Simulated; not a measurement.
# CH, a composed functional: a self-consistent calculation at fixed positions

Program: an electronic-structure code (development build), plane waves with its own PAW datasets. The cell is a known structure type with other elements put in, at an estimated volume. It was generated, and needn't be a real material.

## Input

Lengths are in Å, energies in eV and positions fractional. Keys for the starting density, mixing and convergence are left out.

```yaml
crystal:
  lattice:
    - [0.0, 2.051179, 2.051179]
    - [2.051179, 0.0, 2.051179]
    - [2.051179, 2.051179, 0.0]
  atoms:
    - { symbol: C, position: [0.0, 0.0, 0.0] }
    - { symbol: H, position: [0.5, 0.5, 0.5] }
kpoints:
  mp_grid: { grid: [5, 5, 5], shift: [0, 0, 0] }
magnetization:
  spin_polarized: false
scf:
  occupations: { method: gaussian, width: 0.0438 }
hamiltonian:
  pseudopotentials: { kind: paw }
  xc:
    exchange: pbe
    correlation: pbe
    exx: { coeff: 0.137, omega: 0.144 }
basis:
  ecutwfc: 420
```

## Result

The hybrid ran on the mesh above. Its free energy and density were then corrected to a 7×7×7 mesh, by adding the change that a PBE run showed between the two meshes.

- Free energy: -259.9595 eV per cell, -129.9797 eV per atom (its zero depends on the PAW datasets)
- Valence electrons: 5
- k-points at the start of the run: 10
- Spin: not polarised

Electrons near each atom are the smooth valence density's integral over a sphere (radii in Å: C 1.06, H 0.66). The spheres may overlap, only waves up to 11 Å⁻¹ are summed, and the values aren't ionic charges.

| Atom | Electrons |
|---|---|
| C 1 | 2.94 |
| H 2 | 0.45 |

Long-wave Fourier components of the smooth valence density, as the integral over the cell of the density times exp(-iG·r), in electrons:

| h k l | d, Å | Re | Im |
|---|---|---|---|
| 0 0 1 | 2.369 | 1.03 | 0.00 |
| 0 1 0 | 2.369 | 1.03 | 0.00 |
| 1 0 0 | 2.369 | 1.03 | 0.00 |
| 1 1 1 | 2.369 | 1.03 | 0.00 |
| 0 1 1 | 2.051 | 1.38 | 0.00 |
| 1 0 1 | 2.051 | 1.38 | 0.00 |
| 1 1 0 | 2.051 | 1.38 | 0.00 |
| 0 1 -1 | 1.450 | 0.49 | 0.00 |
| 1 0 -1 | 1.450 | 0.49 | 0.00 |
| 1 1 2 | 1.450 | 0.49 | 0.00 |
| 1 2 1 | 1.450 | 0.49 | 0.00 |
| 1 -1 0 | 1.450 | 0.49 | 0.00 |
| 2 1 1 | 1.450 | 0.49 | 0.00 |
| 0 1 2 | 1.237 | 0.06 | 0.00 |

This state isn't known to be the ground state.
